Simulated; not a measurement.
# Se2, r2SCAN: a self-consistent calculation at fixed positions

Program: an electronic-structure code (development build), plane waves with its own PAW datasets. The system is an isolated atom, molecule or cluster in a periodic box.

## Input

Lengths are in Å, energies in eV and positions fractional. Keys for the starting density, mixing and convergence are left out.

```yaml
crystal:
  lattice:
    - [12.630676, 0.0, 0.0]
    - [0.0, 9.304775, 0.0]
    - [0.0, 0.0, 13.169233]
  atoms:
    - { symbol: Se, position: [0.762035, 0.070147, 0.3991] }
    - { symbol: Se, position: [0.618659, 0.114954, 0.514043] }
kpoints:
  mp_grid: { grid: [1, 1, 1], shift: [0.0, 0.0, 0.0] }
magnetization:
  spin_polarized: false
scf:
  occupations: { method: fermi_dirac }
  lower_state_search: "off"
hamiltonian:
  pseudopotentials: { kind: paw }
  xc: r2scan
basis:
  ecutwfc: 500
```

## Result

- Free energy: -10954.1433 eV per cell, -5477.0717 eV per atom (its zero depends on the PAW datasets)
- Energy extrapolated to zero smearing: -10954.0047 eV per cell
- Valence electrons: 32
- k-points at the start of the run: 1
- Spin: not polarised

Electrons near each atom are the smooth valence density's integral over a sphere (radii in Å: Se 1.40). The spheres may overlap, only waves up to 11 Å⁻¹ are summed, and the values aren't ionic charges.

| Atom | Electrons |
|---|---|
| Se 1 | 14.68 |
| Se 2 | 14.68 |

Long-wave Fourier components of the smooth valence density, as its integral over the cell times exp(-iG·r), in electrons:

| h k l | d, Å | Re | Im |
|---|---|---|---|
| 0 0 1 | 13.169 | -28.1 | -7.87 |
| 1 0 0 | 12.631 | -10.3 | 26.1 |
| 0 1 0 | 9.305 | 25.2 | -16.6 |
| 1 0 1 | 9.116 | 18.2 | -24.1 |
| 1 0 -1 | 9.116 | 2.14 | -20.9 |
| 0 1 1 | 7.599 | -24.8 | 7.92 |
| 0 1 -1 | 7.599 | -19.0 | 21.9 |
| 1 1 0 | 7.491 | 5.80 | 27.6 |
| 1 -1 0 | 7.491 | -20.2 | 14.2 |
| 0 0 2 | 6.585 | 18.7 | 11.3 |
| 1 1 1 | 6.512 | 1.91 | -28.8 |
| 1 1 -1 | 6.512 | -10.5 | -20.2 |
| 1 -1 1 | 6.512 | 26.6 | -9.44 |
| 1 -1 -1 | 6.512 | 10.7 | -13.1 |

This state isn't known to be the ground state.
